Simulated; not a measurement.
# La2Ag2K2O6, a composed functional: a self-consistent calculation at fixed positions

Program: an electronic-structure code (development build), plane waves with its own PAW datasets. The cell is a known structure type with other elements put in, at an estimated volume. It was generated, and needn't be a real material.

## Input

Lengths are in Å, energies in eV and positions fractional. Keys for the starting density, mixing and convergence are left out.

```yaml
crystal:
  lattice:
    - [0.0, 4.034212, 0.0]
    - [6.796189, -2.017106, 0.0]
    - [2.032204, 0.0, -7.257025]
  atoms:
    - { symbol: La, position: [0.65026, 0.30052, 0.91728] }
    - { symbol: La, position: [0.34974, 0.69948, 0.08272] }
    - { symbol: Ag, position: [0.00608, 0.01216, 0.22541] }
    - { symbol: Ag, position: [0.99392, 0.98784, 0.77459] }
    - { symbol: K, position: [0.35744, 0.71488, 0.5652] }
    - { symbol: K, position: [0.64256, 0.28512, 0.4348] }
    - { symbol: O, position: [0.8345, 0.669, 0.8642] }
    - { symbol: O, position: [0.1655, 0.331, 0.1358] }
    - { symbol: O, position: [0.4941, 0.9882, 0.797] }
    - { symbol: O, position: [0.5059, 0.0118, 0.203] }
    - { symbol: O, position: [0.151, 0.302, 0.7138] }
    - { symbol: O, position: [0.849, 0.698, 0.2862] }
kpoints:
  mp_grid: { grid: [5, 3, 3], shift: [0.0, 0.5, 0.5] }
magnetization:
  spin_polarized: false
scf:
  occupations: { method: fermi_dirac, width: 0.0103 }
  lower_state_search: "off"
hamiltonian:
  pseudopotentials: { kind: paw }
  xc:
    exchange: { pbe: { weight: 1.0, kappa: 0.524, mu: 0.245 } }
    correlation: lyp
basis:
  ecutwfc: 420
```

## Result

- Free energy: -34209.7305 eV per cell, -2850.8109 eV per atom (its zero depends on the PAW datasets)
- Energy extrapolated to zero smearing: -34209.7289 eV per cell
- Valence electrons: 114
- k-points at the start of the run: 23
- Spin: not polarised

Electrons near each atom are the smooth valence density's integral over a sphere (radii in Å: La 1.40, Ag 1.40, K 1.40, O 0.95). The spheres may overlap, only waves up to 11 Å⁻¹ are summed, and the values aren't ionic charges.

| Atom | Electrons |
|---|---|
| La 1 | 8.22 |
| La 2 | 8.22 |
| Ag 3 | 18.49 |
| Ag 4 | 18.49 |
| K 5 | 7.87 |
| K 6 | 7.87 |
| O 7 | 5.63 |
| O 8 | 5.63 |
| O 9 | 5.71 |
| O 10 | 5.71 |
| O 11 | 5.61 |
| O 12 | 5.61 |

Long-wave Fourier components of the smooth valence density, as its integral over the cell times exp(-iG·r), in electrons:

| h k l | d, Å | Re | Im |
|---|---|---|---|
| 0 0 1 | 7.257 | 14.8 | 0.00 |
| 0 1 0 | 6.544 | 27.7 | 0.00 |
| 0 1 1 | 5.681 | 5.72 | 0.00 |
| 0 1 -1 | 4.316 | 3.46 | 0.00 |
| 1 0 0 | 3.855 | 15.6 | 0.00 |
| 1 -1 0 | 3.855 | 15.6 | 0.00 |
| 0 0 2 | 3.628 | -32.2 | 0.00 |
| 0 1 2 | 3.613 | -31.8 | 0.00 |
| 1 0 1 | 3.522 | 4.96 | 0.00 |
| 1 -1 -1 | 3.522 | 4.95 | 0.00 |
| 0 2 1 | 3.340 | 1.90 | 0.00 |
| 1 0 -1 | 3.298 | 4.37 | 0.00 |
| 1 -1 1 | 3.298 | 4.37 | 0.00 |
| 0 2 0 | 3.272 | 5.65 | 0.00 |

This state isn't known to be the ground state.
